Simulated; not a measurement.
# KI, HSE06: a self-consistent calculation at fixed positions

Program: an electronic-structure code (development build), plane waves with its own PAW datasets. The cell matches entry 9008654 of the Crystallography Open Database, at 0.979 times its volume per atom.

## Input

Lengths are in Å, energies in eV and positions fractional. Keys for the starting density, mixing and convergence are left out.

```yaml
crystal:
  lattice:
    - [0.0, 3.507905, 3.507905]
    - [3.507905, 0.0, 3.507905]
    - [3.507905, 3.507905, 0.0]
  atoms:
    - { symbol: K, position: [0.0, 0.0, 0.0] }
    - { symbol: I, position: [0.5, 0.5, 0.5] }
kpoints:
  mp_grid: { grid: [3, 3, 3], shift: [0, 0, 0] }
magnetization:
  spin_polarized: false
scf:
  occupations: { method: fermi_dirac }
hamiltonian:
  pseudopotentials: { kind: paw }
  xc: hse06
basis:
  ecutwfc: 420
```

## Result

The hybrid ran on the mesh above. Its free energy and density were then corrected to a 5×5×5 mesh, by adding the change that a PBE run showed between the two meshes.

- Free energy: -9059.4217 eV per cell, -4529.7109 eV per atom (its zero depends on the PAW datasets)
- Valence electrons: 26
- k-points at the start of the run: 4
- Spin: not polarised

Electrons near each atom are the smooth valence density's integral over a sphere (radii in Å: K 1.40, I 1.40). The spheres may overlap, only waves up to 11 Å⁻¹ are summed, and the values aren't ionic charges.

| Atom | Electrons |
|---|---|
| K 1 | 7.83 |
| I 2 | 15.17 |

Long-wave Fourier components of the smooth valence density, as its integral over the cell times exp(-iG·r), in electrons:

| h k l | d, Å | Re | Im |
|---|---|---|---|
| 1 1 1 | 4.051 | -6.36 | 0.00 |
| 0 0 1 | 4.051 | -6.36 | 0.00 |
| 0 1 0 | 4.051 | -6.36 | 0.00 |
| 1 0 0 | 4.051 | -6.36 | 0.00 |
| 0 1 1 | 3.508 | 17.2 | 0.00 |
| 1 0 1 | 3.508 | 17.2 | 0.00 |
| 1 1 0 | 3.508 | 17.2 | 0.00 |
| 1 2 1 | 2.481 | 12.5 | 0.00 |
| 2 1 1 | 2.481 | 12.5 | 0.00 |
| 0 1 -1 | 2.481 | 12.5 | 0.00 |
| 1 0 -1 | 2.481 | 12.5 | 0.00 |
| 1 1 2 | 2.481 | 12.5 | 0.00 |
| 1 -1 0 | 2.481 | 12.5 | 0.00 |
| 0 1 2 | 2.115 | -3.63 | 0.00 |

This state isn't known to be the ground state.
